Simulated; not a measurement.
# Ti2Pr2Ge2, PBE +U: a self-consistent calculation at fixed positions

Program: an electronic-structure code (development build), plane waves with its own PAW datasets. The cell is strained, with displaced atoms. It was generated, and needn't be a real material.

## Input

Lengths are in Å, energies in eV and positions fractional. Keys for the starting density, mixing and convergence are left out.

```yaml
crystal:
  lattice:
    - [4.030574, 0.021426, -0.001525]
    - [0.021426, 4.059228, -0.014478]
    - [-0.002917, -0.027682, 7.611961]
  atoms:
    - { symbol: Ti, position: [0.71603, 0.227229, 0.003676], spin: 1.0 }
    - { symbol: Ti, position: [0.283051, 0.802172, 0.005162], spin: 1.0 }
    - { symbol: Pr, position: [0.281107, 0.300634, 0.650885], spin: 2.0 }
    - { symbol: Pr, position: [0.758528, 0.752217, 0.352348], spin: 2.0 }
    - { symbol: Ge, position: [0.23267, 0.253229, 0.235219], spin: 0.0 }
    - { symbol: Ge, position: [0.730501, 0.861147, 0.782327], spin: 0.0 }
kpoints:
  mp_grid: { grid: [5, 5, 3], shift: [0.5, 0.5, 0.0] }
magnetization:
  spin_polarized: true
scf:
  occupations: { method: gaussian, width: 0.0952 }
hamiltonian:
  pseudopotentials: { kind: paw }
  xc: pbe
  hubbard:
    projectors: all-electron-ortho-atomic
    sites:
      - { species: Pr, l: f, u_eff: 6.66 }
      - { species: Ti, l: d, u_eff: 6.05 }
basis:
  ecutwfc: 420
```

## Result

- Free energy: -27449.0728 eV per cell, -4574.8455 eV per atom (its zero depends on the PAW datasets)
- Energy extrapolated to zero smearing: -27449.0690 eV per cell
- Valence electrons: 78
- k-points at the start of the run: 38
- Spin: collinear
- Total spin moment of the cell: about 9.6 μB

Electrons near each atom are the smooth valence density's integral over a sphere (radii in Å: Ti 1.40, Pr 1.40, Ge 1.40). The spheres may overlap, only waves up to 11 Å⁻¹ are summed, and the values aren't ionic charges. The spin moments are the program's own, from other spheres that don't overlap.

| Atom | Electrons | Spin moment, μB |
|---|---|---|
| Ti 1 | 11.17 | 1.32 |
| Ti 2 | 11.06 | 1.49 |
| Pr 3 | 10.55 | 2.17 |
| Pr 4 | 10.51 | 2.24 |
| Ge 5 | 13.35 | -0.08 |
| Ge 6 | 13.50 | -0.06 |

Long-wave Fourier components of the smooth valence density, as its integral over the cell times exp(-iG·r), in electrons:

| h k l | d, Å | Re | Im |
|---|---|---|---|
| 0 0 1 | 7.612 | 12.4 | -0.69 |
| 0 1 0 | 4.059 | 8.89 | -2.66 |
| 1 0 0 | 4.030 | -4.99 | 0.13 |
| 0 0 2 | 3.806 | -8.42 | 1.49 |
| 0 1 -1 | 3.592 | 14.2 | -5.08 |
| 0 1 1 | 3.571 | -1.21 | 5.01 |
| 1 0 -1 | 3.563 | 6.94 | 4.75 |
| 1 0 1 | 3.561 | -13.1 | -2.78 |
| 1 1 0 | 2.875 | -14.5 | 6.11 |
| 1 -1 0 | 2.845 | 12.0 | 7.24 |
| 0 1 -2 | 2.786 | 12.1 | -1.37 |
| 1 0 -2 | 2.768 | 12.2 | 0.12 |
| 0 1 2 | 2.766 | -15.2 | 6.21 |
| 1 0 2 | 2.766 | -17.4 | 1.43 |

This state isn't known to be the ground state. An open f shell has many self-consistent states, and a run often ends in a higher one.
